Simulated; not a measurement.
# Co2F4, PBEsol +U: a self-consistent calculation at fixed positions

Program: an electronic-structure code (development build), plane waves with its own PAW datasets. The cell is strained, with displaced atoms. It was generated, and needn't be a real material.

## Input

Lengths are in Å, energies in eV and positions fractional. Keys for the starting density, mixing and convergence are left out.

```yaml
crystal:
  lattice:
    - [4.688365, -0.068917, 0.017033]
    - [-0.068917, 4.775743, -0.074817]
    - [0.011543, -0.050702, 3.211979]
  atoms:
    - { symbol: Co, position: [0.992624, 0.027619, 0.991073], spin: 3, spin_axis: [-0.71711, 0.69681, -0.01423] }
    - { symbol: Co, position: [0.490361, 0.482776, 0.463622], spin: 3, spin_axis: [-0.605, -0.49748, 0.62168] }
    - { symbol: F, position: [0.292753, 0.303856, 0.988067] }
    - { symbol: F, position: [0.190517, 0.811119, 0.532677] }
    - { symbol: F, position: [0.678637, 0.697334, 0.983582] }
    - { symbol: F, position: [0.811245, 0.1863, 0.504634] }
kpoints:
  mp_grid: { grid: [4, 4, 6], shift: [0.0, 0.0, 0.5] }
magnetization:
  noncollinear: true
  spin_orbit: false
scf:
  occupations: { method: gaussian, width: 0.0406 }
hamiltonian:
  pseudopotentials: { kind: paw }
  xc: pbesol
  hubbard:
    projectors: all-electron-ortho-atomic
    sites: [{ species: Co, l: d, u_eff: 2.01 }]
basis:
  ecutwfc: 420
```

## Result

- Free energy: -13385.2899 eV per cell, -2230.8817 eV per atom (its zero depends on the PAW datasets)
- Energy extrapolated to zero smearing: -13385.2899 eV per cell
- Valence electrons: 62
- k-points at the start of the run: 96
- Spin: spinor wavefunctions
- Total spin moment of the cell: about (0.0, 0.0, 0.0) μB

Electrons near each atom are the smooth valence density's integral over a sphere (radii in Å: Co 1.39, F 0.96). The spheres may overlap, only waves up to 11 Å⁻¹ are summed, and the values aren't ionic charges. The spin moments are the program's own, under a smooth weight round each atom that overlaps its neighbours', so an atom can show some of a neighbour's spin and they needn't add up to the total.

| Atom | Electrons | Spin moment (x, y, z), μB |
|---|---|---|
| Co 1 | 16.59 | -0.23, 2.28, -1.20 |
| Co 2 | 16.28 | 0.24, -2.29, 1.21 |
| F 3 | 6.75 | 0.00, -0.03, 0.02 |
| F 4 | 6.69 | -0.01, 0.08, -0.04 |
| F 5 | 6.70 | 0.01, -0.09, 0.05 |
| F 6 | 6.73 | -0.01, 0.14, -0.08 |

Eigenvalues of the Hubbard occupation matrices (spin and orbital together):

- Co 1 3d: 0.04 0.10 0.13 0.99 0.99 0.99 1.00 1.00 1.00 1.00
- Co 2 3d: 0.04 0.11 0.12 0.99 0.99 1.00 1.00 1.00 1.00 1.00

Long-wave Fourier components of the smooth valence density, as the integral over the cell of the density times exp(-iG·r), in electrons:

| h k l | d, Å | Re | Im |
|---|---|---|---|
| 0 1 0 | 4.772 | 0.59 | -3.96 |
| 1 0 0 | 4.687 | 0.29 | -0.64 |
| 1 -1 0 | 3.393 | 29.0 | 3.41 |
| 1 1 0 | 3.297 | 28.2 | -0.23 |
| 0 0 1 | 3.211 | 0.39 | 0.16 |
| 0 1 -1 | 2.703 | 16.8 | -4.18 |
| 1 0 1 | 2.657 | 16.2 | 4.21 |
| 1 0 -1 | 2.641 | 15.1 | -2.57 |
| 0 1 1 | 2.626 | 14.3 | 2.68 |
| 0 2 0 | 2.386 | 7.02 | -1.44 |
| 1 -1 1 | 2.364 | 16.1 | 1.73 |
| 2 0 0 | 2.343 | 7.97 | 1.15 |
| 1 1 -1 | 2.320 | -16.3 | -2.41 |
| 1 -1 -1 | 2.301 | 15.3 | 5.34 |

This state isn't known to be the ground state.
